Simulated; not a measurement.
# Rh6Se15, a composed functional: a self-consistent calculation at fixed positions

Program: an electronic-structure code (development build), plane waves with its own PAW datasets. The cell is a crystal's, with a point defect. It was generated, and needn't be a real material.

## Input

Lengths are in Å, energies in eV and positions fractional. Keys for the starting density, mixing and convergence are left out.

```yaml
crystal:
  lattice:
    - [6.15016, 0.024227, -6.008578]
    - [-0.092859, 6.08344, 0.038592]
    - [6.012656, -0.054996, 6.02563]
  atoms:
    - { symbol: Rh, position: [0.254179, 0.50748, 0.740684] }
    - { symbol: Rh, position: [0.755493, 0.486431, 0.255815] }
    - { symbol: Rh, position: [0.004877, 0.999424, 0.500703] }
    - { symbol: Rh, position: [0.500576, 0.016565, 0.988587] }
    - { symbol: Rh, position: [0.259295, 0.48297, 0.260693] }
    - { symbol: Rh, position: [0.754355, 0.491797, 0.745281] }
    - { symbol: Se, position: [0.00083, 0.37176, 0.385885] }
    - { symbol: Se, position: [0.511112, 0.376912, 0.863506] }
    - { symbol: Se, position: [0.994682, 0.60712, 0.622166] }
    - { symbol: Se, position: [0.138262, 0.094162, 0.75642] }
    - { symbol: Se, position: [0.628351, 0.113888, 0.238617] }
    - { symbol: Se, position: [0.258237, 0.897359, 0.3782] }
    - { symbol: Se, position: [0.745001, 0.885485, 0.873848] }
    - { symbol: Se, position: [0.0995, 0.620793, 0.993797] }
    - { symbol: Se, position: [0.603751, 0.618912, 0.497519] }
    - { symbol: Se, position: [0.375219, 0.878392, 0.756196] }
    - { symbol: Se, position: [0.873034, 0.891746, 0.245868] }
    - { symbol: Se, position: [0.247172, 0.106177, 0.137206] }
    - { symbol: Se, position: [0.749554, 0.095016, 0.634339] }
    - { symbol: Se, position: [0.380925, 0.360688, 0.490858] }
    - { symbol: Se, position: [0.885352, 0.367353, 0.998582] }
kpoints:
  mp_grid: { grid: [2, 3, 2], shift: [0.5, 0.0, 0.0] }
magnetization:
  spin_polarized: false
scf:
  occupations: { method: fermi_dirac }
  lower_state_search: "off"
hamiltonian:
  pseudopotentials: { kind: paw }
  xc: { exchange: r2scan, correlation: pbesol }
basis:
  ecutwfc: 500
```

## Result

- Free energy: -120806.1139 eV per cell, -5752.6721 eV per atom (its zero depends on the PAW datasets)
- Energy extrapolated to zero smearing: -120806.0229 eV per cell
- Valence electrons: 342
- k-points at the start of the run: 6
- Spin: not polarised

Electrons near each atom are the smooth valence density's integral over a sphere (radii in Å: Rh 1.40, Se 1.40). The spheres may overlap, only waves up to 11 Å⁻¹ are summed, and the values aren't ionic charges.

| Atom | Electrons |
|---|---|
| Rh 1 | 16.25 |
| Rh 2 | 16.19 |
| Rh 3 | 16.36 |
| Rh 4 | 16.36 |
| Rh 5 | 16.18 |
| Rh 6 | 16.36 |
| Se 7 | 15.09 |
| Se 8 | 15.11 |
| Se 9 | 15.16 |
| Se 10 | 15.00 |
| Se 11 | 15.04 |
| Se 12 | 15.01 |
| Se 13 | 15.05 |
| Se 14 | 14.97 |
| Se 15 | 14.99 |
| Se 16 | 15.13 |
| Se 17 | 14.97 |
| Se 18 | 15.02 |
| Se 19 | 15.02 |
| Se 20 | 15.11 |
| Se 21 | 15.04 |

Long-wave Fourier components of the smooth valence density, as its integral over the cell times exp(-iG·r), in electrons:

| h k l | d, Å | Re | Im |
|---|---|---|---|
| 1 0 0 | 8.597 | 13.3 | 0.60 |
| 0 0 1 | 8.511 | -13.2 | 13.0 |
| 0 1 0 | 6.083 | -11.4 | -15.2 |
| 1 0 1 | 6.080 | -17.3 | -5.10 |
| 1 0 -1 | 6.017 | -14.6 | 16.2 |
| 1 -1 0 | 4.995 | -11.0 | -12.3 |
| 0 1 -1 | 4.979 | 23.2 | 0.84 |
| 1 1 0 | 4.937 | -10.1 | 7.43 |
| 0 1 1 | 4.920 | -0.72 | -13.3 |
| 1 -1 1 | 4.339 | -41.2 | -7.78 |
| 2 0 0 | 4.298 | -32.3 | 3.02 |
| 1 1 -1 | 4.279 | -35.0 | 1.27 |
| 1 -1 -1 | 4.277 | -33.0 | -9.03 |
| 1 1 1 | 4.263 | -27.1 | 15.5 |

This state isn't known to be the ground state.
